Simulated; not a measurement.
# Cd4Mg4, PBE: a self-consistent calculation at fixed positions

Program: an electronic-structure code (development build), plane waves with its own PAW datasets. The cell is strained, with displaced atoms. It was generated, and needn't be a real material.

## Input

Lengths are in Å, energies in eV and positions fractional. Keys for the starting density, mixing and convergence are left out.

```yaml
crystal:
  lattice:
    - [5.030772, 3.267498, 0.046098]
    - [-5.013525, 3.240747, -0.04816]
    - [0.04969, -0.001686, 5.26209]
  atoms:
    - { symbol: Cd, position: [0.629539, 0.378877, 0.179985] }
    - { symbol: Cd, position: [0.124579, 0.871239, 0.18143] }
    - { symbol: Cd, position: [0.881272, 0.128198, 0.835333] }
    - { symbol: Cd, position: [0.377536, 0.624101, 0.836608] }
    - { symbol: Mg, position: [0.376067, 0.130082, 0.671559] }
    - { symbol: Mg, position: [0.882649, 0.637233, 0.680586] }
    - { symbol: Mg, position: [0.117162, 0.367411, 0.314499] }
    - { symbol: Mg, position: [0.629346, 0.87301, 0.3203] }
kpoints:
  mp_grid: { grid: [4, 4, 4], shift: [0.5, 0.5, 0.0] }
magnetization:
  spin_polarized: false
scf:
  occupations: { method: fermi_dirac }
  lower_state_search: "off"
hamiltonian:
  pseudopotentials: { kind: paw }
  xc: pbe
basis:
  ecutwfc: 420
```

## Result

- Free energy: -40713.9628 eV per cell, -5089.2453 eV per atom (its zero depends on the PAW datasets)
- Energy extrapolated to zero smearing: -40713.9224 eV per cell
- Valence electrons: 120
- k-points at the start of the run: 32
- Spin: not polarised

Electrons near each atom are the smooth valence density's integral over a sphere (radii in Å: Cd 1.40, Mg 1.40). The spheres may overlap, only waves up to 11 Å⁻¹ are summed, and the values aren't ionic charges.

| Atom | Electrons |
|---|---|
| Cd 1 | 18.78 |
| Cd 2 | 18.79 |
| Cd 3 | 18.78 |
| Cd 4 | 18.77 |
| Mg 5 | 8.86 |
| Mg 6 | 8.87 |
| Mg 7 | 8.88 |
| Mg 8 | 8.88 |

Long-wave Fourier components of the smooth valence density, as its integral over the cell times exp(-iG·r), in electrons:

| h k l | d, Å | Re | Im |
|---|---|---|---|
| 1 0 0 | 5.475 | 1.39 | 0.30 |
| 0 1 0 | 5.448 | -0.40 | 0.33 |
| 0 0 1 | 5.261 | 17.6 | -2.02 |
| 1 -1 0 | 5.021 | 1.06 | 0.00 |
| 1 0 1 | 3.812 | 1.14 | -0.17 |
| 0 1 -1 | 3.805 | -1.35 | -0.09 |
| 1 0 -1 | 3.775 | -0.52 | 0.26 |
| 0 1 1 | 3.764 | -0.99 | 0.37 |
| 1 -1 1 | 3.667 | -25.9 | 4.37 |
| 1 -1 -1 | 3.599 | 25.2 | 2.37 |
| 1 1 0 | 3.254 | 27.5 | -0.77 |
| 2 -1 0 | 2.983 | -0.43 | 0.46 |
| 1 -2 0 | 2.970 | -1.07 | 0.07 |
| 1 1 -1 | 2.768 | 36.4 | 0.11 |

This state isn't known to be the ground state.
